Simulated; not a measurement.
# HgO2K2, a composed functional: a self-consistent calculation at fixed positions

Program: an electronic-structure code (development build), plane waves with its own PAW datasets. The cell is strained, with displaced atoms. It was generated, and needn't be a real material.

## Input

Lengths are in Å, energies in eV and positions fractional. Keys for the starting density, mixing and convergence are left out.

```yaml
crystal:
  lattice:
    - [-0.016278, 4.035233, -0.059691]
    - [3.962966, -0.016278, 0.013689]
    - [1.948945, 2.11587, -6.802802]
  atoms:
    - { symbol: Hg, position: [0.978959, 0.952966, 0.017665] }
    - { symbol: O, position: [0.114845, 0.138835, 0.710878] }
    - { symbol: O, position: [0.91623, 0.918963, 0.255526] }
    - { symbol: K, position: [0.28184, 0.30262, 0.343558] }
    - { symbol: K, position: [0.677592, 0.659888, 0.691318] }
kpoints:
  mp_grid: { grid: [5, 5, 3], shift: [0.5, 0.5, 0.0] }
magnetization:
  spin_polarized: false
scf:
  occupations: { method: fermi_dirac }
  lower_state_search: "off"
hamiltonian:
  pseudopotentials: { kind: paw }
  xc: { exchange: b88, correlation: pbe }
basis:
  ecutwfc: 420
```

## Result

- Free energy: -18075.6391 eV per cell, -3615.1278 eV per atom (its zero depends on the PAW datasets)
- Energy extrapolated to zero smearing: -18075.6391 eV per cell
- Valence electrons: 50
- k-points at the start of the run: 38
- Spin: not polarised

Electrons near each atom are the smooth valence density's integral over a sphere (radii in Å: Hg 1.40, O 0.95, K 1.40). The spheres may overlap, only waves up to 11 Å⁻¹ are summed, and the values aren't ionic charges.

| Atom | Electrons |
|---|---|
| Hg 1 | 19.48 |
| O 2 | 5.57 |
| O 3 | 5.92 |
| K 4 | 7.91 |
| K 5 | 7.87 |

Long-wave Fourier components of the smooth valence density, as the integral over the cell of the density times exp(-iG·r), in electrons:

| h k l | d, Å | Re | Im |
|---|---|---|---|
| 0 0 1 | 6.777 | 9.07 | -1.26 |
| 1 0 1 | 3.899 | 11.2 | 0.26 |
| 1 0 0 | 3.834 | 19.1 | 0.59 |
| 0 1 0 | 3.811 | 16.6 | 2.19 |
| 0 1 1 | 3.797 | 12.5 | 2.29 |
| 0 0 2 | 3.389 | -2.41 | -3.58 |
| 1 0 2 | 3.056 | 13.8 | -2.97 |
| 0 1 -1 | 2.990 | 14.8 | 9.09 |
| 0 1 2 | 2.969 | 13.9 | -0.27 |
| 1 0 -1 | 2.965 | 15.5 | 6.56 |
| 1 -1 0 | 2.838 | 29.8 | -1.11 |
| 1 1 1 | 2.816 | 28.0 | 3.52 |
| 1 -1 1 | 2.643 | 5.79 | -3.03 |
| 1 1 2 | 2.615 | 5.02 | 2.45 |

This state isn't known to be the ground state.
